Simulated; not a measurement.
# Fe4P2O10, PBE +U: a self-consistent calculation at fixed positions

Program: an electronic-structure code (development build), plane waves with its own PAW datasets. The cell matches entry 1545074 of the Crystallography Open Database, at 1.026 times its volume per atom.

## Input

Lengths are in Å, energies in eV and positions fractional. Keys for the starting density, mixing and convergence are left out.

```yaml
crystal:
  lattice:
    - [-2.69066164, 2.69066164, 6.28140405]
    - [2.69066164, -2.69066164, 6.28140405]
    - [2.69066164, 2.69066164, -6.28140405]
  atoms:
    - { symbol: Fe, position: [0.5, 0.5, 0.0], spin: 4.0 }
    - { symbol: Fe, position: [0.5, 0.0, 0.0], spin: -4.0 }
    - { symbol: Fe, position: [0.0, 0.5, 0.5], spin: 4.0 }
    - { symbol: Fe, position: [0.5, 0.5, 0.5], spin: -4.0 }
    - { symbol: P, position: [0.875, 0.125, 0.75], spin: 0.0 }
    - { symbol: P, position: [0.125, 0.875, 0.25], spin: 0.0 }
    - { symbol: O, position: [0.3025, 0.8075, 0.495], spin: 0.0 }
    - { symbol: O, position: [0.8075, 0.8125, 0.505], spin: 0.0 }
    - { symbol: O, position: [0.8125, 0.8075, 0.005], spin: 0.0 }
    - { symbol: O, position: [0.8075, 0.3025, 0.995], spin: 0.0 }
    - { symbol: O, position: [0.6975, 0.1925, 0.505], spin: 0.0 }
    - { symbol: O, position: [0.1925, 0.6975, 0.005], spin: 0.0 }
    - { symbol: O, position: [0.1875, 0.1925, 0.995], spin: 0.0 }
    - { symbol: O, position: [0.1925, 0.1875, 0.495], spin: 0.0 }
    - { symbol: O, position: [0.625, 0.375, 0.25], spin: 0.0 }
    - { symbol: O, position: [0.375, 0.625, 0.75], spin: 0.0 }
kpoints:
  mp_grid: { grid: [4, 4, 5], shift: [0.5, 0.5, 0.0] }
magnetization:
  spin_polarized: true
scf:
  occupations: { method: cold, width: 0.0115 }
hamiltonian:
  pseudopotentials: { kind: paw }
  xc: pbe
  hubbard:
    projectors: all-electron-ortho-atomic
    sites: [{ species: Fe, l: d, u_eff: 1.9 }]
basis:
  ecutwfc: 420
```

## Result

- Free energy: -25106.2933 eV per cell, -1569.1433 eV per atom (its zero depends on the PAW datasets)
- Energy extrapolated to zero smearing: -25106.2933 eV per cell
- Valence electrons: 134
- k-points at the start of the run: 40
- Spin: collinear
- Total spin moment of the cell: about 0.0 μB

Electrons near each atom are the smooth valence density's integral over a sphere (radii in Å: Fe 1.40, P 1.39, O 0.95). The spheres may overlap, only waves up to 11 Å⁻¹ are summed, and the values aren't ionic charges. The spin moments are the program's own, from other spheres that don't overlap.

| Atom | Electrons | Spin moment, μB |
|---|---|---|
| Fe 1 | 15.63 | 3.65 |
| Fe 2 | 15.63 | -3.66 |
| Fe 3 | 15.63 | 3.66 |
| Fe 4 | 15.63 | -3.65 |
| P 5 | 9.12 | 0.00 |
| P 6 | 9.12 | 0.00 |
| O 7 | 5.91 | -0.08 |
| O 8 | 5.91 | 0.08 |
| O 9 | 5.91 | -0.08 |
| O 10 | 5.91 | 0.08 |
| O 11 | 5.91 | -0.08 |
| O 12 | 5.91 | 0.08 |
| O 13 | 5.91 | -0.08 |
| O 14 | 5.91 | 0.08 |
| O 15 | 5.69 | 0.00 |
| O 16 | 5.69 | 0.00 |

Long-wave Fourier components of the smooth valence density, as its integral over the cell times exp(-iG·r), in electrons:

| h k l | d, Å | Re | Im |
|---|---|---|---|
| 0 1 0 | 4.947 | -22.3 | 0.00 |
| 0 1 -1 | 4.947 | 22.3 | 0.00 |
| 1 0 0 | 4.947 | -22.3 | 0.00 |
| 1 0 -1 | 4.947 | -22.3 | 0.00 |
| 1 2 -2 | 3.305 | -35.8 | 0.00 |
| 1 2 -1 | 3.305 | -35.8 | 0.00 |
| 2 1 -2 | 3.305 | -35.8 | 0.00 |
| 2 1 -1 | 3.305 | 35.8 | 0.00 |
| 0 2 -1 | 3.255 | -13.8 | 0.00 |
| 1 1 0 | 3.255 | 13.8 | 0.00 |
| 1 1 -2 | 3.255 | -13.8 | 0.00 |
| 2 0 -1 | 3.255 | 13.8 | 0.00 |
| 2 2 -2 | 3.141 | 37.9 | 0.00 |
| 1 -1 1 | 2.691 | -10.7 | 0.00 |

This state isn't known to be the ground state.
